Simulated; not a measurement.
# Te4V5, PBE +U: a self-consistent calculation at fixed positions

Program: an electronic-structure code (development build), plane waves with its own PAW datasets. The cell is a known structure type with other elements put in, at an estimated volume. It was generated, and needn't be a real material.

## Input

Lengths are in Å, energies in eV and positions fractional. Keys for the starting density, mixing and convergence are left out.

```yaml
crystal:
  lattice:
    - [0.0, 0.0, 3.78715586]
    - [5.10241936, -5.10241936, 1.89357742]
    - [5.10241936, 5.10241936, -1.89357742]
  atoms:
    - { symbol: Te, position: [0.2797, 0.7792, 0.3386] }
    - { symbol: Te, position: [0.0589, 0.6614, 0.7792] }
    - { symbol: Te, position: [0.7203, 0.2208, 0.6614] }
    - { symbol: Te, position: [0.9411, 0.3386, 0.2208] }
    - { symbol: V, position: [0.0, 0.0, 0.0], spin: -2.0 }
    - { symbol: V, position: [0.3752, 0.9392, 0.6896], spin: 2.0 }
    - { symbol: V, position: [0.3144, 0.3104, 0.9392], spin: 2.0 }
    - { symbol: V, position: [0.6248, 0.0608, 0.3104], spin: 2.0 }
    - { symbol: V, position: [0.6856, 0.6896, 0.0608], spin: -2.0 }
kpoints:
  mp_grid: { grid: [5, 3, 3], shift: [0.5, 0.0, 0.0] }
magnetization:
  spin_polarized: true
  magnetic_field: 3.88
scf:
  occupations: { method: fermi_dirac, width: 0.0162 }
hamiltonian:
  pseudopotentials: { kind: paw }
  xc: pbe
  hubbard:
    projectors: all-electron-ortho-atomic
    sites: [{ species: V, l: d, u_eff: 2.53 }]
basis:
  ecutwfc: 420
```

## Result

- Free energy: -42474.6978 eV per cell, -4719.4109 eV per atom (its zero depends on the PAW datasets)
- Energy extrapolated to zero smearing: -42474.6978 eV per cell
- Valence electrons: 129
- k-points at the start of the run: 23
- Spin: collinear
- Total spin moment of the cell: about 3.0 μB

Electrons near each atom are the smooth valence density's integral over a sphere (radii in Å: Te 1.40, V 1.40). The spheres may overlap, only waves up to 11 Å⁻¹ are summed, and the values aren't ionic charges. The spin moments are the program's own, from other spheres that don't overlap.

| Atom | Electrons | Spin moment, μB |
|---|---|---|
| Te 1 | 14.31 | 0.00 |
| Te 2 | 14.30 | -0.01 |
| Te 3 | 14.31 | -0.03 |
| Te 4 | 14.30 | -0.02 |
| V 5 | 11.97 | -2.50 |
| V 6 | 11.99 | 2.54 |
| V 7 | 12.00 | 2.56 |
| V 8 | 12.00 | 2.56 |
| V 9 | 11.99 | -2.58 |

Long-wave Fourier components of the smooth valence density, as its integral over the cell times exp(-iG·r), in electrons:

| h k l | d, Å | Re | Im |
|---|---|---|---|
| 0 1 0 | 7.216 | 15.1 | -0.02 |
| 0 0 1 | 7.216 | 15.1 | -0.01 |
| 0 1 -1 | 5.102 | -8.99 | -0.01 |
| 0 1 1 | 5.102 | -9.00 | -0.01 |
| 0 2 0 | 3.608 | -20.5 | -0.01 |
| 0 0 2 | 3.608 | -20.5 | -0.01 |
| 1 1 -1 | 3.550 | 4.75 | 0.00 |
| 1 0 0 | 3.550 | 4.75 | 0.00 |
| 1 0 -1 | 3.550 | 4.75 | -0.02 |
| 1 1 0 | 3.550 | 4.75 | 0.02 |
| 0 1 -2 | 3.227 | 8.51 | -0.04 |
| 0 2 -1 | 3.227 | -7.48 | -0.01 |
| 0 1 2 | 3.227 | -7.56 | -0.01 |
| 0 2 1 | 3.227 | 8.52 | -0.07 |

This state isn't known to be the ground state.
